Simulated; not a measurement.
# Cu2Sb2Au2, r2SCAN: a self-consistent calculation at fixed positions

Program: an electronic-structure code (development build), plane waves with its own PAW datasets. The cell is disordered. It was generated, and needn't be a real material.

## Input

Lengths are in Å, energies in eV and positions fractional. Keys for the starting density, mixing and convergence are left out.

```yaml
crystal:
  lattice:
    - [4.635483, -0.989025, 0.14228]
    - [-0.52203, 4.547904, 1.101021]
    - [0.323915, -1.067943, 4.841658]
  atoms:
    - { symbol: Cu, position: [0.727583, 0.043054, 0.884816] }
    - { symbol: Cu, position: [0.197225, 0.4822, 0.75558] }
    - { symbol: Sb, position: [0.819274, 0.302182, 0.402459] }
    - { symbol: Sb, position: [0.264094, 0.999351, 0.639106] }
    - { symbol: Au, position: [0.308532, 0.213911, 0.152615] }
    - { symbol: Au, position: [0.590736, 0.728952, 0.334353] }
kpoints:
  mp_grid: { grid: [4, 4, 4], shift: [0.0, 0.5, 0.0] }
magnetization:
  spin_polarized: false
scf:
  occupations: { method: fermi_dirac, width: 0.0495 }
  lower_state_search: "off"
hamiltonian:
  pseudopotentials: { kind: paw }
  xc: r2scan
basis:
  ecutwfc: 500
```

## Result

- Free energy: -52584.2739 eV per cell, -8764.0456 eV per atom (its zero depends on the PAW datasets)
- Energy extrapolated to zero smearing: -52584.2664 eV per cell
- Valence electrons: 106
- k-points at the start of the run: 32
- Spin: not polarised

Electrons near each atom are the smooth valence density's integral over a sphere (radii in Å: Cu 1.40, Sb 1.40, Au 1.40). The spheres may overlap, only waves up to 11 Å⁻¹ are summed, and the values aren't ionic charges.

| Atom | Electrons |
|---|---|
| Cu 1 | 18.73 |
| Cu 2 | 18.93 |
| Sb 3 | 13.44 |
| Sb 4 | 13.59 |
| Au 5 | 18.23 |
| Au 6 | 18.21 |

Long-wave Fourier components of the smooth valence density, as its integral over the cell times exp(-iG·r), in electrons:

| h k l | d, Å | Re | Im |
|---|---|---|---|
| 0 0 1 | 4.913 | -2.97 | 4.27 |
| 0 1 0 | 4.480 | 8.62 | -16.8 |
| 1 0 0 | 4.469 | -11.2 | -6.22 |
| 1 -1 0 | 3.802 | -0.74 | 23.7 |
| 1 0 1 | 3.582 | 12.0 | 13.4 |
| 0 1 1 | 3.410 | 9.28 | -6.44 |
| 0 1 -1 | 3.219 | 9.24 | -11.7 |
| 1 -1 1 | 3.126 | -8.25 | -10.5 |
| 1 0 -1 | 3.085 | -13.8 | -13.0 |
| 1 -1 -1 | 2.900 | 18.1 | 23.8 |
| 1 1 0 | 2.767 | -14.3 | 4.30 |
| 1 1 1 | 2.554 | -31.3 | 28.5 |
| 0 0 2 | 2.457 | -18.2 | 12.9 |
| 1 -2 0 | 2.307 | 6.45 | -16.8 |

This state isn't known to be the ground state.
